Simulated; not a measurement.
# Bi2Hg3Y8S2, r2SCAN: a self-consistent calculation at fixed positions

Program: an electronic-structure code (development build), plane waves with its own PAW datasets. The cell is a known structure type with other elements put in, at an estimated volume. It was generated, and needn't be a real material.

## Input

Lengths are in Å, energies in eV and positions fractional. Keys for the starting density, mixing and convergence are left out.

```yaml
crystal:
  lattice:
    - [0.0, 7.424511, 0.0]
    - [6.504927, -3.712255, 0.0]
    - [4.175444, 0.0, -8.323653]
  atoms:
    - { symbol: Bi, position: [0.12713, 0.25426, 0.57378] }
    - { symbol: Bi, position: [0.87287, 0.74574, 0.42622] }
    - { symbol: Hg, position: [0.5, 0.5, 0.0] }
    - { symbol: Hg, position: [0.0, 0.5, 0.0] }
    - { symbol: Hg, position: [0.5, 0.0, 0.0] }
    - { symbol: "Y", position: [0.7562, 0.0, 0.5] }
    - { symbol: "Y", position: [0.2438, 0.0, 0.5] }
    - { symbol: "Y", position: [0.45995, 0.3861, 0.71297] }
    - { symbol: "Y", position: [0.07385, 0.6139, 0.28703] }
    - { symbol: "Y", position: [0.54005, 0.6139, 0.28703] }
    - { symbol: "Y", position: [0.92615, 0.3861, 0.71297] }
    - { symbol: "Y", position: [0.95081, 0.90162, 0.8506] }
    - { symbol: "Y", position: [0.04919, 0.09838, 0.1494] }
    - { symbol: S, position: [0.62487, 0.24974, 0.1249] }
    - { symbol: S, position: [0.37513, 0.75026, 0.8751] }
kpoints:
  mp_grid: { grid: [3, 3, 2], shift: [0.0, 0.0, 0.0] }
magnetization:
  spin_polarized: false
scf:
  occupations: { method: fermi_dirac }
  lower_state_search: "off"
hamiltonian:
  pseudopotentials: { kind: paw }
  xc: r2scan
basis:
  ecutwfc: 500
```

## Result

- Free energy: -98988.6610 eV per cell, -6599.2441 eV per atom (its zero depends on the PAW datasets)
- Energy extrapolated to zero smearing: -98988.4263 eV per cell
- Valence electrons: 190
- k-points at the start of the run: 8
- Spin: not polarised

Electrons near each atom are the smooth valence density's integral over a sphere (radii in Å: Bi 1.40, Hg 1.40, Y 1.40, S 1.32). The spheres may overlap, only waves up to 11 Å⁻¹ are summed, and the values aren't ionic charges.

| Atom | Electrons |
|---|---|
| Bi 1 | 13.56 |
| Bi 2 | 13.56 |
| Hg 3 | 18.90 |
| Hg 4 | 18.90 |
| Hg 5 | 18.82 |
| Y 6 | 9.02 |
| Y 7 | 9.02 |
| Y 8 | 8.95 |
| Y 9 | 8.95 |
| Y 10 | 8.95 |
| Y 11 | 8.95 |
| Y 12 | 9.04 |
| Y 13 | 9.04 |
| S 14 | 5.40 |
| S 15 | 5.40 |

Long-wave Fourier components of the smooth valence density, as its integral over the cell times exp(-iG·r), in electrons:

| h k l | d, Å | Re | Im |
|---|---|---|---|
| 0 0 1 | 8.324 | 22.2 | 0.00 |
| 0 1 1 | 6.264 | -1.21 | 0.00 |
| 1 0 0 | 6.258 | 9.56 | 0.00 |
| 1 -1 0 | 6.258 | 9.56 | 0.00 |
| 0 1 0 | 5.814 | -12.7 | 0.00 |
| 1 -1 -1 | 5.707 | -23.1 | 0.00 |
| 1 0 1 | 5.707 | -23.1 | 0.00 |
| 1 0 -1 | 4.507 | -30.6 | 0.00 |
| 1 -1 1 | 4.507 | -30.6 | 0.00 |
| 0 1 2 | 4.461 | -27.8 | 0.00 |
| 0 0 2 | 4.162 | 43.6 | 0.00 |
| 0 1 -1 | 3.999 | -32.1 | 0.00 |
| 1 0 2 | 3.930 | -18.1 | 0.00 |
| 1 -1 -2 | 3.930 | -18.1 | 0.00 |

This state isn't known to be the ground state.
